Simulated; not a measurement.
# K3CsAs4Ni2, r2SCAN: a self-consistent calculation at fixed positions

Program: an electronic-structure code (development build), plane waves with its own PAW datasets. The cell is a crystal's, with a point defect. It was generated, and needn't be a real material.

## Input

Lengths are in Å, energies in eV and positions fractional. Keys for the starting density, mixing and convergence are left out.

```yaml
crystal:
  lattice:
    - [6.633153, 0.062327, -0.054767]
    - [3.251164, -6.910135, 0.001523]
    - [0.047627, 0.023952, -5.820936]
  atoms:
    - { symbol: K, position: [0.402659, 0.182864, 0.758513] }
    - { symbol: K, position: [0.563737, 0.812798, 0.252831] }
    - { symbol: Cs, position: [0.807269, 0.436397, 0.732919] }
    - { symbol: K, position: [0.239587, 0.552596, 0.274688] }
    - { symbol: As, position: [0.280759, 0.783218, 0.770304] }
    - { symbol: As, position: [0.734049, 0.222184, 0.245503] }
    - { symbol: As, position: [0.092868, 0.173136, 0.224526] }
    - { symbol: As, position: [0.879101, 0.814315, 0.75513] }
    - { symbol: Ni, position: [0.000994, 0.012056, 0.009899] }
    - { symbol: Ni, position: [0.002397, 0.969051, 0.496616] }
kpoints:
  mp_grid: { grid: [3, 3, 3], shift: [0.0, 0.0, 0.5] }
magnetization:
  spin_polarized: false
scf:
  occupations: { method: fermi_dirac }
  lower_state_search: "off"
hamiltonian:
  pseudopotentials: { kind: paw }
  xc: r2scan
basis:
  ecutwfc: 500
```

## Result

- Free energy: -41466.0286 eV per cell, -4146.6029 eV per atom (its zero depends on the PAW datasets)
- Energy extrapolated to zero smearing: -41466.0147 eV per cell
- Valence electrons: 132
- k-points at the start of the run: 14
- Spin: not polarised

Electrons near each atom are the smooth valence density's integral over a sphere (radii in Å: K 1.40, Cs 1.40, As 1.40, Ni 1.38). The spheres may overlap, only waves up to 11 Å⁻¹ are summed, and the values aren't ionic charges.

| Atom | Electrons |
|---|---|
| K 1 | 7.83 |
| K 2 | 7.84 |
| Cs 3 | 6.74 |
| K 4 | 7.86 |
| As 5 | 14.10 |
| As 6 | 14.34 |
| As 7 | 14.64 |
| As 8 | 14.17 |
| Ni 9 | 18.20 |
| Ni 10 | 17.73 |

Long-wave Fourier components of the smooth valence density, as its integral over the cell times exp(-iG·r), in electrons:

| h k l | d, Å | Re | Im |
|---|---|---|---|
| 0 1 0 | 6.940 | 43.2 | 2.26 |
| 1 0 0 | 6.028 | 40.4 | -0.93 |
| 1 1 0 | 5.941 | 42.9 | -1.53 |
| 0 0 1 | 5.820 | 3.04 | -2.16 |
| 0 1 -1 | 4.477 | 33.4 | -4.73 |
| 0 1 1 | 4.442 | -26.9 | -5.20 |
| 1 0 1 | 4.226 | 5.08 | -3.18 |
| 1 1 1 | 4.181 | -10.8 | -13.5 |
| 1 0 -1 | 4.149 | -2.92 | 0.04 |
| 1 1 -1 | 4.134 | 12.9 | 0.99 |
| 1 -1 0 | 3.828 | 23.1 | 2.07 |
| 1 2 0 | 3.762 | 15.7 | -2.22 |
| 0 2 0 | 3.470 | -7.09 | 1.95 |
| 2 1 0 | 3.316 | 20.7 | -1.29 |

This state isn't known to be the ground state.
